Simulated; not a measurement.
# P10Lu2, r2SCAN: a self-consistent calculation at fixed positions

Program: an electronic-structure code (development build), plane waves with its own PAW datasets. The cell is a known structure type with other elements put in, at an estimated volume. It was generated, and needn't be a real material.

## Input

Lengths are in Å, energies in eV and positions fractional. Keys for the starting density, mixing and convergence are left out.

```yaml
crystal:
  lattice:
    - [4.837162, 0.0, 0.0]
    - [0.0, 9.271882, 0.0]
    - [-1.148041, 0.0, 5.144471]
  atoms:
    - { symbol: P, position: [0.2805, 0.25, 0.8989] }
    - { symbol: P, position: [0.7195, 0.75, 0.1011] }
    - { symbol: P, position: [0.3824, 0.5912, 0.0435] }
    - { symbol: P, position: [0.6176, 0.0912, 0.9565] }
    - { symbol: P, position: [0.6176, 0.4088, 0.9565] }
    - { symbol: P, position: [0.3824, 0.9088, 0.0435] }
    - { symbol: P, position: [0.2868, 0.5308, 0.4029] }
    - { symbol: P, position: [0.7132, 0.0308, 0.5971] }
    - { symbol: P, position: [0.7132, 0.4692, 0.5971] }
    - { symbol: P, position: [0.2868, 0.9692, 0.4029] }
    - { symbol: Lu, position: [0.0096, 0.25, 0.351] }
    - { symbol: Lu, position: [0.9904, 0.75, 0.649] }
kpoints:
  mp_grid: { grid: [4, 2, 4], shift: [0.5, 0.0, 0.0] }
magnetization:
  spin_polarized: false
scf:
  occupations: { method: fermi_dirac }
  lower_state_search: "off"
hamiltonian:
  pseudopotentials: { kind: paw }
  xc: r2scan
basis:
  ecutwfc: 500
```

## Result

- Free energy: -37086.1579 eV per cell, -3090.5132 eV per atom (its zero depends on the PAW datasets)
- Energy extrapolated to zero smearing: -37086.1560 eV per cell
- Valence electrons: 100
- k-points at the start of the run: 16
- Spin: not polarised

Electrons near each atom are the smooth valence density's integral over a sphere (radii in Å: P 1.39, Lu 1.40). The spheres may overlap, only waves up to 11 Å⁻¹ are summed, and the values aren't ionic charges.

| Atom | Electrons |
|---|---|
| P 1 | 4.81 |
| P 2 | 4.81 |
| P 3 | 5.09 |
| P 4 | 5.09 |
| P 5 | 5.09 |
| P 6 | 5.09 |
| P 7 | 4.86 |
| P 8 | 4.86 |
| P 9 | 4.86 |
| P 10 | 4.86 |
| Lu 11 | 22.79 |
| Lu 12 | 22.79 |

Long-wave Fourier components of the smooth valence density, as its integral over the cell times exp(-iG·r), in electrons:

| h k l | d, Å | Re | Im |
|---|---|---|---|
| 0 0 1 | 5.144 | -17.9 | 0.00 |
| 1 0 0 | 4.721 | 27.9 | 0.00 |
| 0 2 0 | 4.636 | -30.7 | 0.00 |
| 0 1 1 | 4.498 | -26.2 | 0.00 |
| 0 1 -1 | 4.498 | 26.2 | 0.00 |
| 1 1 0 | 4.207 | -1.71 | 0.00 |
| 1 -1 0 | 4.207 | 1.71 | 0.00 |
| 1 0 -1 | 3.931 | -22.9 | 0.00 |
| 1 1 -1 | 3.619 | 31.6 | 0.00 |
| 1 -1 -1 | 3.619 | -31.6 | 0.00 |
| 0 2 1 | 3.444 | 14.7 | 0.00 |
| 0 2 -1 | 3.444 | 14.7 | 0.00 |
| 1 2 0 | 3.308 | -39.7 | 0.00 |
| 1 -2 0 | 3.308 | -39.7 | 0.00 |

This state isn't known to be the ground state.
